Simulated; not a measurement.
# Hg4S4Cu4Cl4, r2SCAN: a self-consistent calculation at fixed positions

Program: an electronic-structure code (development build), plane waves with its own PAW datasets. The cell is a known structure type with other elements put in, at an estimated volume. It was generated, and needn't be a real material.

## Input

Lengths are in Å, energies in eV and positions fractional. Keys for the starting density, mixing and convergence are left out.

```yaml
crystal:
  lattice:
    - [6.767237, 0.0, 0.0]
    - [0.0, 12.430671, 0.0]
    - [0.0, 0.0, 4.144109]
  atoms:
    - { symbol: Hg, position: [0.10824, 0.2606, 0.0] }
    - { symbol: Hg, position: [0.89176, 0.7394, 0.0] }
    - { symbol: Hg, position: [0.60824, 0.2394, 0.0] }
    - { symbol: Hg, position: [0.39176, 0.7606, 0.0] }
    - { symbol: S, position: [0.3394, 0.1118, 0.0] }
    - { symbol: S, position: [0.6606, 0.8882, 0.0] }
    - { symbol: S, position: [0.8394, 0.3882, 0.0] }
    - { symbol: S, position: [0.1606, 0.6118, 0.0] }
    - { symbol: Cu, position: [0.2445, 0.0461, 0.5] }
    - { symbol: Cu, position: [0.7555, 0.9539, 0.5] }
    - { symbol: Cu, position: [0.7445, 0.4539, 0.5] }
    - { symbol: Cu, position: [0.2555, 0.5461, 0.5] }
    - { symbol: Cl, position: [0.3545, 0.3767, 0.5] }
    - { symbol: Cl, position: [0.6455, 0.6233, 0.5] }
    - { symbol: Cl, position: [0.8545, 0.1233, 0.5] }
    - { symbol: Cl, position: [0.1455, 0.8767, 0.5] }
kpoints:
  mp_grid: { grid: [3, 2, 4], shift: [0.0, 0.5, 0.5] }
magnetization:
  spin_polarized: false
scf:
  occupations: { method: fermi_dirac }
  lower_state_search: "off"
hamiltonian:
  pseudopotentials: { kind: paw }
  xc: r2scan
total_charge: 1
basis:
  ecutwfc: 500
```

## Result

- Free energy: -89808.9801 eV per cell, -5613.0613 eV per atom (its zero depends on the PAW datasets)
- Energy extrapolated to zero smearing: -89808.8513 eV per cell
- Valence electrons: 207
- k-points at the start of the run: 4
- Spin: not polarised

Electrons near each atom are the smooth valence density's integral over a sphere (radii in Å: Hg 1.40, S 1.32, Cu 1.40, Cl 1.28). The spheres may overlap, only waves up to 11 Å⁻¹ are summed, and the values aren't ionic charges.

| Atom | Electrons |
|---|---|
| Hg 1 | 18.54 |
| Hg 2 | 18.54 |
| Hg 3 | 18.54 |
| Hg 4 | 18.54 |
| S 5 | 5.40 |
| S 6 | 5.40 |
| S 7 | 5.40 |
| S 8 | 5.40 |
| Cu 9 | 18.48 |
| Cu 10 | 18.48 |
| Cu 11 | 18.48 |
| Cu 12 | 18.48 |
| Cl 13 | 6.24 |
| Cl 14 | 6.24 |
| Cl 15 | 6.24 |
| Cl 16 | 6.24 |

Long-wave Fourier components of the smooth valence density, as its integral over the cell times exp(-iG·r), in electrons:

| h k l | d, Å | Re | Im |
|---|---|---|---|
| 0 2 0 | 6.215 | -6.97 | 0.00 |
| 1 1 0 | 5.944 | 1.14 | 0.00 |
| 1 -1 0 | 5.944 | 1.14 | 0.00 |
| 1 2 0 | 4.578 | -28.5 | 0.00 |
| 1 -2 0 | 4.578 | 28.5 | 0.00 |
| 0 0 1 | 4.144 | -7.99 | 0.00 |
| 1 3 0 | 3.534 | 6.46 | 0.00 |
| 1 -3 0 | 3.534 | 6.46 | 0.00 |
| 0 2 1 | 3.448 | -105 | 0.00 |
| 0 2 -1 | 3.448 | -105 | 0.00 |
| 1 1 1 | 3.399 | -16.9 | 0.00 |
| 1 1 -1 | 3.399 | -16.9 | 0.00 |
| 1 -1 1 | 3.399 | -16.9 | 0.00 |
| 1 -1 -1 | 3.399 | -16.9 | 0.00 |

This state isn't known to be the ground state.
